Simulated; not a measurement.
# Te4In2Ag2, r2SCAN: a self-consistent calculation at fixed positions

Program: an electronic-structure code (development build), plane waves with its own PAW datasets. The cell matches entry 1509413 of the Crystallography Open Database, at 1.047 times its volume per atom.

## Input

Lengths are in Å, energies in eV and positions fractional. Keys for the starting density, mixing and convergence are left out.

```yaml
crystal:
  lattice:
    - [0.0, 6.504784, 0.0]
    - [6.504784, 0.0, 0.0]
    - [3.252392, 3.252392, -6.376841]
  atoms:
    - { symbol: Te, position: [0.375, 0.375, 0.75] }
    - { symbol: Te, position: [0.625, 0.125, 0.25] }
    - { symbol: Te, position: [0.875, 0.875, 0.75] }
    - { symbol: Te, position: [0.125, 0.625, 0.25] }
    - { symbol: In, position: [0.5, 0.5, 0.0] }
    - { symbol: In, position: [0.25, 0.75, 0.5] }
    - { symbol: Ag, position: [0.0, 0.0, 0.0] }
    - { symbol: Ag, position: [0.75, 0.25, 0.5] }
kpoints:
  mp_grid: { grid: [3, 3, 3], shift: [0.0, 0.0, 0.0] }
magnetization:
  spin_polarized: false
scf:
  occupations: { method: gaussian, width: 0.214 }
  lower_state_search: "off"
hamiltonian:
  pseudopotentials: { kind: paw }
  xc: r2scan
basis:
  ecutwfc: 500
```

## Result

- Free energy: -54413.7767 eV per cell, -6801.7221 eV per atom (its zero depends on the PAW datasets)
- Energy extrapolated to zero smearing: -54413.7761 eV per cell
- Valence electrons: 128
- k-points at the start of the run: 6
- Spin: not polarised

Electrons near each atom are the smooth valence density's integral over a sphere (radii in Å: Te 1.40, In 1.40, Ag 1.40). The spheres may overlap, only waves up to 11 Å⁻¹ are summed, and the values aren't ionic charges.

| Atom | Electrons |
|---|---|
| Te 1 | 14.17 |
| Te 2 | 14.17 |
| Te 3 | 14.17 |
| Te 4 | 14.17 |
| In 5 | 11.43 |
| In 6 | 11.43 |
| Ag 7 | 18.04 |
| Ag 8 | 18.04 |

Long-wave Fourier components of the smooth valence density, as its integral over the cell times exp(-iG·r), in electrons:

| h k l | d, Å | Re | Im |
|---|---|---|---|
| 0 1 0 | 5.795 | 6.01 | -6.01 |
| 0 1 1 | 5.795 | 6.01 | 6.01 |
| 1 0 0 | 5.795 | 6.01 | 6.01 |
| 1 0 1 | 5.795 | 6.01 | -6.01 |
| 1 1 0 | 3.730 | 46.5 | 44.4 |
| 1 1 2 | 3.730 | 46.5 | -44.4 |
| 1 -1 1 | 3.730 | 46.5 | 44.4 |
| 1 -1 -1 | 3.730 | 46.5 | -44.4 |
| 0 1 2 | 3.559 | 5.59 | -5.59 |
| 0 1 -1 | 3.559 | 5.59 | 5.59 |
| 1 0 2 | 3.559 | 5.59 | 5.59 |
| 1 0 -1 | 3.559 | 5.59 | -5.59 |
| 0 2 1 | 3.252 | 2.63 | 0.00 |
| 2 0 1 | 3.252 | 2.63 | 0.00 |

This state isn't known to be the ground state.
